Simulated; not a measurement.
# Pt5La, r2SCAN: a self-consistent calculation at fixed positions

Program: an electronic-structure code (development build), plane waves with its own PAW datasets. The cell matches entry 1523073 of the Crystallography Open Database, at 0.985 times its volume per atom.

## Input

Lengths are in Å, energies in eV and positions fractional. Keys for the starting density, mixing and convergence are left out.

```yaml
crystal:
  lattice:
    - [5.36498989, 0.0, 0.0]
    - [-2.68249495, 4.64622251, 0.0]
    - [0.0, 0.0, 4.36520965]
  atoms:
    - { symbol: Pt, position: [0.3333, 0.6667, 0.0] }
    - { symbol: Pt, position: [0.6666, 0.3333, 0.0] }
    - { symbol: Pt, position: [0.5, 0.0, 0.5] }
    - { symbol: Pt, position: [0.5, 0.5, 0.5] }
    - { symbol: Pt, position: [0.0, 0.5, 0.5] }
    - { symbol: La, position: [0.0, 0.0, 0.0] }
kpoints:
  mp_grid: { grid: [4, 4, 4], shift: [0.0, 0.0, 0.5] }
magnetization:
  spin_polarized: false
scf:
  occupations: { method: fermi_dirac }
  lower_state_search: "off"
hamiltonian:
  pseudopotentials: { kind: paw }
  xc: r2scan
basis:
  ecutwfc: 500
```

## Result

- Free energy: -68953.6969 eV per cell, -11492.2828 eV per atom (its zero depends on the PAW datasets)
- Energy extrapolated to zero smearing: -68953.6465 eV per cell
- Valence electrons: 101
- k-points at the start of the run: 14
- Spin: not polarised

Electrons near each atom are the smooth valence density's integral over a sphere (radii in Å: Pt 1.40, La 1.40). The spheres may overlap, only waves up to 11 Å⁻¹ are summed, and the values aren't ionic charges.

| Atom | Electrons |
|---|---|
| Pt 1 | 17.20 |
| Pt 2 | 17.20 |
| Pt 3 | 17.21 |
| Pt 4 | 17.21 |
| Pt 5 | 17.21 |
| La 6 | 8.17 |

Long-wave Fourier components of the smooth valence density, as its integral over the cell times exp(-iG·r), in electrons:

| h k l | d, Å | Re | Im |
|---|---|---|---|
| 0 1 0 | 4.646 | -22.0 | 0.00 |
| 1 0 0 | 4.646 | -22.0 | 0.00 |
| 1 -1 0 | 4.646 | -22.0 | 0.00 |
| 0 0 1 | 4.365 | -7.45 | 0.00 |
| 0 1 1 | 3.181 | 4.34 | 0.00 |
| 0 1 -1 | 3.181 | 4.34 | 0.00 |
| 1 0 1 | 3.181 | 4.33 | 0.00 |
| 1 0 -1 | 3.181 | 4.33 | 0.00 |
| 1 -1 1 | 3.181 | 4.33 | 0.00 |
| 1 -1 -1 | 3.181 | 4.33 | 0.00 |
| 1 1 0 | 2.683 | 12.7 | 0.01 |
| 1 -2 0 | 2.683 | 12.7 | 0.01 |
| 2 -1 0 | 2.683 | 12.7 | 0.01 |
| 0 2 0 | 2.323 | 18.3 | 0.00 |

This state isn't known to be the ground state.
